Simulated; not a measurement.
# O6Ba2YRu, r2SCAN: a self-consistent calculation at fixed positions

Program: an electronic-structure code (development build), plane waves with its own PAW datasets. The cell is strained, with displaced atoms. It was generated, and needn't be a real material.

## Input

Lengths are in Å, energies in eV and positions fractional. Keys for the starting density, mixing and convergence are left out.

```yaml
crystal:
  lattice:
    - [-0.011249, 4.336592, 4.2798]
    - [4.292291, -0.011783, 4.280334]
    - [4.247845, 4.29268, 0.032663]
  atoms:
    - { symbol: O, position: [0.802416, 0.236573, 0.260248] }
    - { symbol: O, position: [0.267423, 0.722254, 0.252972] }
    - { symbol: O, position: [0.237031, 0.75728, 0.765123] }
    - { symbol: O, position: [0.739111, 0.271401, 0.707359] }
    - { symbol: O, position: [0.265554, 0.283761, 0.701317] }
    - { symbol: O, position: [0.754117, 0.722645, 0.257359] }
    - { symbol: Ba, position: [0.290494, 0.24804, 0.247602] }
    - { symbol: Ba, position: [0.70952, 0.782579, 0.736351] }
    - { symbol: "Y", position: [0.021923, 0.023009, 0.958739] }
    - { symbol: Ru, position: [0.528788, 0.478627, 0.486159] }
kpoints:
  mp_grid: { grid: [4, 4, 4], shift: [0.5, 0.5, 0.5] }
magnetization:
  spin_polarized: false
scf:
  occupations: { method: gaussian, width: 0.2309 }
  lower_state_search: "off"
hamiltonian:
  pseudopotentials: { kind: paw }
  xc: r2scan
basis:
  ecutwfc: 500
```

## Result

- Free energy: -25099.8157 eV per cell, -2509.9816 eV per atom (its zero depends on the PAW datasets)
- Energy extrapolated to zero smearing: -25099.6907 eV per cell
- Valence electrons: 83
- k-points at the start of the run: 32
- Spin: not polarised

Electrons near each atom are the smooth valence density's integral over a sphere (radii in Å: O 0.95, Ba 1.40, Y 1.40, Ru 1.40). The spheres may overlap, only waves up to 11 Å⁻¹ are summed, and the values aren't ionic charges.

| Atom | Electrons |
|---|---|
| O 1 | 5.65 |
| O 2 | 5.61 |
| O 3 | 5.68 |
| O 4 | 5.71 |
| O 5 | 5.71 |
| O 6 | 5.62 |
| Ba 7 | 7.33 |
| Ba 8 | 7.33 |
| Y 9 | 9.28 |
| Ru 10 | 15.43 |

Long-wave Fourier components of the smooth valence density, as its integral over the cell times exp(-iG·r), in electrons:

| h k l | d, Å | Re | Im |
|---|---|---|---|
| 0 1 0 | 4.971 | -6.52 | -2.80 |
| 1 0 0 | 4.970 | -7.03 | 0.85 |
| 1 1 1 | 4.953 | -5.33 | -0.69 |
| 0 0 1 | 4.903 | -8.80 | 0.40 |
| 1 0 1 | 4.320 | 19.0 | -3.28 |
| 0 1 1 | 4.275 | 18.2 | 7.33 |
| 1 1 0 | 4.263 | 18.8 | -1.77 |
| 1 -1 0 | 3.059 | 12.4 | -1.05 |
| 2 1 1 | 3.046 | 11.3 | -5.96 |
| 1 2 1 | 3.031 | 12.5 | 2.34 |
| 0 1 -1 | 3.023 | 13.1 | 0.41 |
| 1 1 2 | 3.019 | 12.7 | 4.28 |
| 1 0 -1 | 3.007 | 12.0 | -4.14 |
| 2 0 1 | 2.612 | 5.59 | 1.50 |

This state isn't known to be the ground state.
